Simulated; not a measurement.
# Si4Mo4Pr2C2, PBE: a self-consistent calculation at fixed positions

Program: an electronic-structure code (development build), plane waves with its own PAW datasets. The cell is strained, with displaced atoms. It was generated, and needn't be a real material.

## Input

Lengths are in Å, energies in eV and positions fractional. Keys for the starting density, mixing and convergence are left out.

```yaml
crystal:
  lattice:
    - [4.235446, 0.004699, -5.349798]
    - [0.002905, 4.149492, -0.001397]
    - [4.250798, 0.001112, 5.361757]
  atoms:
    - { symbol: Si, position: [0.089146, 0.499668, 0.37712] }
    - { symbol: Si, position: [0.627009, 0.52519, 0.89723] }
    - { symbol: Si, position: [0.400037, 0.492294, 0.12073] }
    - { symbol: Si, position: [0.901579, 0.53505, 0.61201] }
    - { symbol: Mo, position: [0.99363, 0.505791, 0.979694] }
    - { symbol: Mo, position: [0.500587, 0.461557, 0.506958] }
    - { symbol: Mo, position: [0.242741, 0.038963, 0.250563] }
    - { symbol: Mo, position: [0.761732, 0.969932, 0.742078] }
    - { symbol: Pr, position: [0.269353, 0.0454, 0.753439] }
    - { symbol: Pr, position: [0.762007, 0.0226, 0.266059] }
    - { symbol: C, position: [0.020414, 0.038612, 0.016017] }
    - { symbol: C, position: [0.499311, 0.03881, 0.492561] }
kpoints:
  mp_grid: { grid: [3, 4, 3], shift: [0.0, 0.5, 0.0] }
magnetization:
  spin_polarized: false
scf:
  occupations: { method: fermi_dirac }
  lower_state_search: "off"
hamiltonian:
  pseudopotentials: { kind: paw }
  xc: pbe
basis:
  ecutwfc: 420
```

## Result

- Free energy: -36741.1409 eV per cell, -3061.7617 eV per atom (its zero depends on the PAW datasets)
- Energy extrapolated to zero smearing: -36740.7431 eV per cell
- Valence electrons: 106
- k-points at the start of the run: 18
- Spin: not polarised

Electrons near each atom are the smooth valence density's integral over a sphere (radii in Å: Si 1.40, Mo 1.40, Pr 1.40, C 1.06). The spheres may overlap, only waves up to 11 Å⁻¹ are summed, and the values aren't ionic charges.

| Atom | Electrons |
|---|---|
| Si 1 | 3.73 |
| Si 2 | 3.76 |
| Si 3 | 3.63 |
| Si 4 | 3.93 |
| Mo 5 | 13.15 |
| Mo 6 | 13.31 |
| Mo 7 | 13.21 |
| Mo 8 | 13.03 |
| Pr 9 | 10.46 |
| Pr 10 | 10.49 |
| C 11 | 4.07 |
| C 12 | 4.24 |

Long-wave Fourier components of the smooth valence density, as its integral over the cell times exp(-iG·r), in electrons:

| h k l | d, Å | Re | Im |
|---|---|---|---|
| 0 0 1 | 6.661 | -1.48 | 1.20 |
| 1 0 0 | 6.643 | 1.43 | 0.67 |
| 1 0 -1 | 5.356 | 30.9 | -0.88 |
| 1 0 1 | 4.243 | 13.6 | -1.81 |
| 0 1 0 | 4.149 | 13.2 | -6.89 |
| 0 1 1 | 3.523 | -4.77 | 0.58 |
| 1 1 0 | 3.522 | -5.20 | 2.21 |
| 0 1 -1 | 3.521 | 2.15 | 4.14 |
| 1 -1 0 | 3.517 | 5.68 | -3.58 |
| 0 0 2 | 3.330 | -7.13 | 1.91 |
| 2 0 0 | 3.321 | -5.85 | 3.01 |
| 1 0 -2 | 3.294 | -0.65 | -1.88 |
| 2 0 -1 | 3.288 | 2.97 | -1.08 |
| 1 1 -1 | 3.281 | -5.83 | -0.87 |

This state isn't known to be the ground state.
